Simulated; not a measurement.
# ICsBr2, r2SCAN: a self-consistent calculation at fixed positions

Program: an electronic-structure code (development build), plane waves with its own PAW datasets. The cell is a known structure type with other elements put in, at an estimated volume. It was generated, and needn't be a real material.

## Input

Lengths are in Å, energies in eV and positions fractional. Keys for the starting density, mixing and convergence are left out.

```yaml
crystal:
  lattice:
    - [5.637618, 0.0, 0.0]
    - [1.866104, 5.319813, 0.0]
    - [1.866104, 1.32298, 5.152684]
  atoms:
    - { symbol: I, position: [0.5, 0.5, 0.5] }
    - { symbol: Cs, position: [0.0, 0.0, 0.0] }
    - { symbol: Br, position: [0.2913, 0.2913, 0.2913] }
    - { symbol: Br, position: [0.7087, 0.7087, 0.7087] }
kpoints:
  mp_grid: { grid: [4, 4, 4], shift: [0.5, 0.5, 0.5] }
magnetization:
  spin_polarized: false
scf:
  occupations: { method: gaussian, width: 0.1324 }
  lower_state_search: "off"
hamiltonian:
  pseudopotentials: { kind: paw }
  xc: r2scan
basis:
  ecutwfc: 500
```

## Result

- Free energy: -18804.0775 eV per cell, -4701.0194 eV per atom (its zero depends on the PAW datasets)
- Energy extrapolated to zero smearing: -18804.0775 eV per cell
- Valence electrons: 40
- k-points at the start of the run: 10
- Spin: not polarised

Electrons near each atom are the smooth valence density's integral over a sphere (radii in Å: I 1.40, Cs 1.40, Br 1.40). The spheres may overlap, only waves up to 11 Å⁻¹ are summed, and the values aren't ionic charges.

| Atom | Electrons |
|---|---|
| I 1 | 15.03 |
| Cs 2 | 6.67 |
| Br 3 | 6.09 |
| Br 4 | 6.09 |

Long-wave Fourier components of the smooth valence density, as the integral over the cell of the density times exp(-iG·r), in electrons:

| h k l | d, Å | Re | Im |
|---|---|---|---|
| 0 0 1 | 5.153 | -10.7 | 0.00 |
| 0 1 0 | 5.153 | -10.7 | 0.00 |
| 1 0 0 | 5.153 | -10.7 | 0.00 |
| 0 1 1 | 4.204 | 9.74 | 0.00 |
| 1 0 1 | 4.204 | 9.74 | 0.00 |
| 1 1 0 | 4.204 | 9.74 | 0.00 |
| 1 1 1 | 4.196 | -1.50 | 0.00 |
| 0 1 -1 | 3.261 | 20.6 | 0.00 |
| 1 0 -1 | 3.261 | 20.6 | 0.00 |
| 1 -1 0 | 3.261 | 20.6 | 0.00 |
| 1 -1 1 | 2.755 | -7.94 | 0.00 |
| 1 -1 -1 | 2.755 | -7.94 | 0.00 |
| 1 1 -1 | 2.755 | -7.94 | 0.00 |
| 1 1 2 | 2.749 | 14.4 | 0.00 |

This state isn't known to be the ground state.
